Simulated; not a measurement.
# Lu4Pd4Pb2, r2SCAN +U: a self-consistent calculation at fixed positions

Program: an electronic-structure code (development build), plane waves with its own PAW datasets. The cell is a known structure type with other elements put in, at an estimated volume. It was generated, and needn't be a real material.

## Input

Lengths are in Å, energies in eV and positions fractional. Keys for the starting density, mixing and convergence are left out.

```yaml
crystal:
  lattice:
    - [7.679049, 0.0, 0.0]
    - [0.0, 7.679049, 0.0]
    - [0.0, 0.0, 3.654392]
  atoms:
    - { symbol: Lu, position: [0.1744, 0.6744, 0.5] }
    - { symbol: Lu, position: [0.3256, 0.1744, 0.5] }
    - { symbol: Lu, position: [0.8256, 0.3256, 0.5] }
    - { symbol: Lu, position: [0.6744, 0.8256, 0.5] }
    - { symbol: Pd, position: [0.3763, 0.8763, 0.0] }
    - { symbol: Pd, position: [0.1237, 0.3763, 0.0] }
    - { symbol: Pd, position: [0.6237, 0.1237, 0.0] }
    - { symbol: Pd, position: [0.8763, 0.6237, 0.0] }
    - { symbol: Pb, position: [0.0, 0.0, 0.0] }
    - { symbol: Pb, position: [0.5, 0.5, 0.0] }
kpoints:
  mp_grid: { grid: [3, 3, 5], shift: [0.5, 0.5, 0.0] }
magnetization:
  spin_polarized: false
scf:
  occupations: { method: fermi_dirac }
  lower_state_search: "off"
hamiltonian:
  pseudopotentials: { kind: paw }
  xc: r2scan
  hubbard:
    projectors: all-electron-ortho-atomic
    sites: [{ species: Pd, l: d, u_eff: 3.94 }]
basis:
  ecutwfc: 500
```

## Result

- Free energy: -110763.6373 eV per cell, -11076.3637 eV per atom (its zero depends on the PAW datasets)
- Energy extrapolated to zero smearing: -110763.5418 eV per cell
- Valence electrons: 200
- k-points at the start of the run: 9
- Spin: not polarised

Electrons near each atom are the smooth valence density's integral over a sphere (radii in Å: Lu 1.40, Pd 1.40, Pb 1.40). The spheres may overlap, only waves up to 11 Å⁻¹ are summed, and the values aren't ionic charges.

| Atom | Electrons |
|---|---|
| Lu 1 | 22.81 |
| Lu 2 | 22.81 |
| Lu 3 | 22.81 |
| Lu 4 | 22.81 |
| Pd 5 | 17.53 |
| Pd 6 | 17.53 |
| Pd 7 | 17.53 |
| Pd 8 | 17.53 |
| Pb 9 | 12.12 |
| Pb 10 | 12.12 |

Eigenvalues of the Hubbard occupation matrices (for one spin):

- Pd 5 4d: 0.94 0.95 0.95 0.95 0.95
- Pd 6 4d: 0.94 0.95 0.95 0.95 0.95
- Pd 7 4d: 0.94 0.95 0.95 0.95 0.95
- Pd 8 4d: 0.94 0.95 0.95 0.95 0.95

Long-wave Fourier components of the smooth valence density, as its integral over the cell times exp(-iG·r), in electrons:

| h k l | d, Å | Re | Im |
|---|---|---|---|
| 1 1 0 | 5.430 | -27.5 | 0.00 |
| 1 -1 0 | 5.430 | -27.5 | 0.00 |
| 0 2 0 | 3.840 | -25.4 | 0.00 |
| 2 0 0 | 3.840 | -25.4 | 0.00 |
| 0 0 1 | 3.654 | -4.03 | 0.00 |
| 1 2 0 | 3.434 | -17.0 | 0.00 |
| 1 -2 0 | 3.434 | 17.0 | 0.00 |
| 2 1 0 | 3.434 | 17.0 | 0.00 |
| 2 -1 0 | 3.434 | -17.0 | 0.00 |
| 1 1 1 | 3.032 | 5.56 | 0.00 |
| 1 1 -1 | 3.032 | 5.56 | 0.00 |
| 1 -1 1 | 3.032 | 5.56 | 0.00 |
| 1 -1 -1 | 3.032 | 5.56 | 0.00 |
| 2 2 0 | 2.715 | 35.3 | 0.00 |

This state isn't known to be the ground state.
